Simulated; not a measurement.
# Tl2Sc3Cl2O5, PBE: a self-consistent calculation at fixed positions

Program: an electronic-structure code (development build), plane waves with its own PAW datasets. The cell is a known structure type with other elements put in, at an estimated volume. It was generated, and needn't be a real material.

## Input

Lengths are in Å, energies in eV and positions fractional. Keys for the starting density, mixing and convergence are left out.

```yaml
crystal:
  lattice:
    - [0.0, 4.064602, 0.0]
    - [4.064602, 0.0, 0.0]
    - [2.032301, 2.032301, -11.851623]
  atoms:
    - { symbol: Tl, position: [0.5828, 0.5828, 0.8344] }
    - { symbol: Tl, position: [0.4172, 0.4172, 0.1656] }
    - { symbol: Sc, position: [0.0, 0.0, 0.0] }
    - { symbol: Sc, position: [0.1643, 0.1643, 0.6714] }
    - { symbol: Sc, position: [0.8357, 0.8357, 0.3286] }
    - { symbol: Cl, position: [0.7095, 0.7095, 0.581] }
    - { symbol: Cl, position: [0.2905, 0.2905, 0.419] }
    - { symbol: O, position: [0.5, 0.5, 0.0] }
    - { symbol: O, position: [0.5907, 0.0907, 0.8186] }
    - { symbol: O, position: [0.0907, 0.5907, 0.8186] }
    - { symbol: O, position: [0.4093, 0.9093, 0.1814] }
    - { symbol: O, position: [0.9093, 0.4093, 0.1814] }
kpoints:
  mp_grid: { grid: [5, 5, 2], shift: [0.5, 0.5, 0.0] }
magnetization:
  spin_polarized: false
scf:
  occupations: { method: fermi_dirac }
  lower_state_search: "off"
hamiltonian:
  pseudopotentials: { kind: paw }
  xc: pbe
basis:
  ecutwfc: 420
```

## Result

- Free energy: -34288.8279 eV per cell, -2857.4023 eV per atom (its zero depends on the PAW datasets)
- Energy extrapolated to zero smearing: -34288.6141 eV per cell
- Valence electrons: 103
- k-points at the start of the run: 18
- Spin: not polarised

Electrons near each atom are the smooth valence density's integral over a sphere (radii in Å: Tl 1.40, Sc 1.40, Cl 1.28, O 0.95). The spheres may overlap, only waves up to 11 Å⁻¹ are summed, and the values aren't ionic charges.

| Atom | Electrons |
|---|---|
| Tl 1 | 12.08 |
| Tl 2 | 12.08 |
| Sc 3 | 9.13 |
| Sc 4 | 9.21 |
| Sc 5 | 9.21 |
| Cl 6 | 6.20 |
| Cl 7 | 6.20 |
| O 8 | 5.77 |
| O 9 | 5.69 |
| O 10 | 5.69 |
| O 11 | 5.69 |
| O 12 | 5.69 |

Long-wave Fourier components of the smooth valence density, as its integral over the cell times exp(-iG·r), in electrons:

| h k l | d, Å | Re | Im |
|---|---|---|---|
| 0 0 1 | 11.852 | 17.2 | 0.00 |
| 0 0 2 | 5.926 | -14.4 | 0.00 |
| 0 1 0 | 4.006 | -7.44 | 0.00 |
| 0 1 1 | 4.006 | -7.44 | 0.00 |
| 1 0 0 | 4.006 | -7.44 | 0.00 |
| 1 0 1 | 4.006 | -7.44 | 0.00 |
| 0 0 3 | 3.950 | -9.95 | 0.00 |
| 0 1 2 | 3.614 | -6.29 | 0.00 |
| 0 1 -1 | 3.614 | -6.29 | 0.00 |
| 1 0 2 | 3.614 | -6.29 | 0.00 |
| 1 0 -1 | 3.614 | -6.29 | 0.00 |
| 0 1 3 | 3.086 | 12.5 | 0.00 |
| 0 1 -2 | 3.086 | 12.5 | 0.00 |
| 1 0 3 | 3.086 | 12.5 | 0.00 |

This state isn't known to be the ground state.
